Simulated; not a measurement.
# Ca2H2Te2, RPBE: a self-consistent calculation at fixed positions

Program: an electronic-structure code (development build), plane waves with its own PAW datasets. The cell is a known structure type with other elements put in, then strained and with its atoms displaced. It was generated, and needn't be a real material.

## Input

Lengths are in Å, energies in eV and positions fractional. Keys for the starting density, mixing and convergence are left out.

```yaml
crystal:
  lattice:
    - [3.903394, -0.027099, -0.087317]
    - [-0.027099, 3.842955, -0.002532]
    - [-0.191771, -0.00556, 8.509431]
  atoms:
    - { symbol: Ca, position: [0.002382, 0.516039, 0.166582] }
    - { symbol: Ca, position: [0.496635, 0.002718, 0.845886] }
    - { symbol: H, position: [0.010764, 0.003132, 0.989513] }
    - { symbol: H, position: [0.498707, 0.499832, 0.0005] }
    - { symbol: Te, position: [0.013061, 0.512139, 0.667573] }
    - { symbol: Te, position: [0.491123, 0.986743, 0.331436] }
kpoints:
  mp_grid: { grid: [5, 5, 2], shift: [0.0, 0.0, 0.0] }
magnetization:
  spin_polarized: false
scf:
  occupations: { method: fermi_dirac }
  lower_state_search: "off"
hamiltonian:
  pseudopotentials: { kind: paw }
  xc: rpbe
basis:
  ecutwfc: 420
```

## Result

- Free energy: -17655.2767 eV per cell, -2942.5461 eV per atom (its zero depends on the PAW datasets)
- Energy extrapolated to zero smearing: -17655.2115 eV per cell
- Valence electrons: 54
- k-points at the start of the run: 26
- Spin: not polarised

Electrons near each atom are the smooth valence density's integral over a sphere (radii in Å: Ca 1.40, H 0.66, Te 1.40). The spheres may overlap, only waves up to 11 Å⁻¹ are summed, and the values aren't ionic charges.

| Atom | Electrons |
|---|---|
| Ca 1 | 8.48 |
| Ca 2 | 8.49 |
| H 3 | 0.65 |
| H 4 | 0.65 |
| Te 5 | 14.05 |
| Te 6 | 14.09 |

Long-wave Fourier components of the smooth valence density, as its integral over the cell times exp(-iG·r), in electrons:

| h k l | d, Å | Re | Im |
|---|---|---|---|
| 0 0 1 | 8.503 | -2.93 | -0.36 |
| 0 0 2 | 4.252 | -16.6 | 0.54 |
| 1 0 0 | 3.900 | -0.04 | -1.90 |
| 0 1 0 | 3.843 | 0.05 | 2.36 |
| 1 0 -1 | 3.607 | -0.76 | -7.49 |
| 0 1 -1 | 3.504 | -0.23 | 7.19 |
| 0 1 1 | 3.499 | 1.20 | -8.35 |
| 1 0 1 | 3.486 | -0.20 | 8.37 |
| 1 0 -2 | 2.941 | -0.51 | 26.3 |
| 0 1 -2 | 2.853 | 0.13 | -26.1 |
| 0 1 2 | 2.848 | 1.15 | 24.0 |
| 0 0 3 | 2.834 | 8.61 | 1.58 |
| 1 0 2 | 2.812 | -0.81 | -23.9 |
| 1 -1 0 | 2.757 | -26.2 | -0.39 |

This state isn't known to be the ground state.
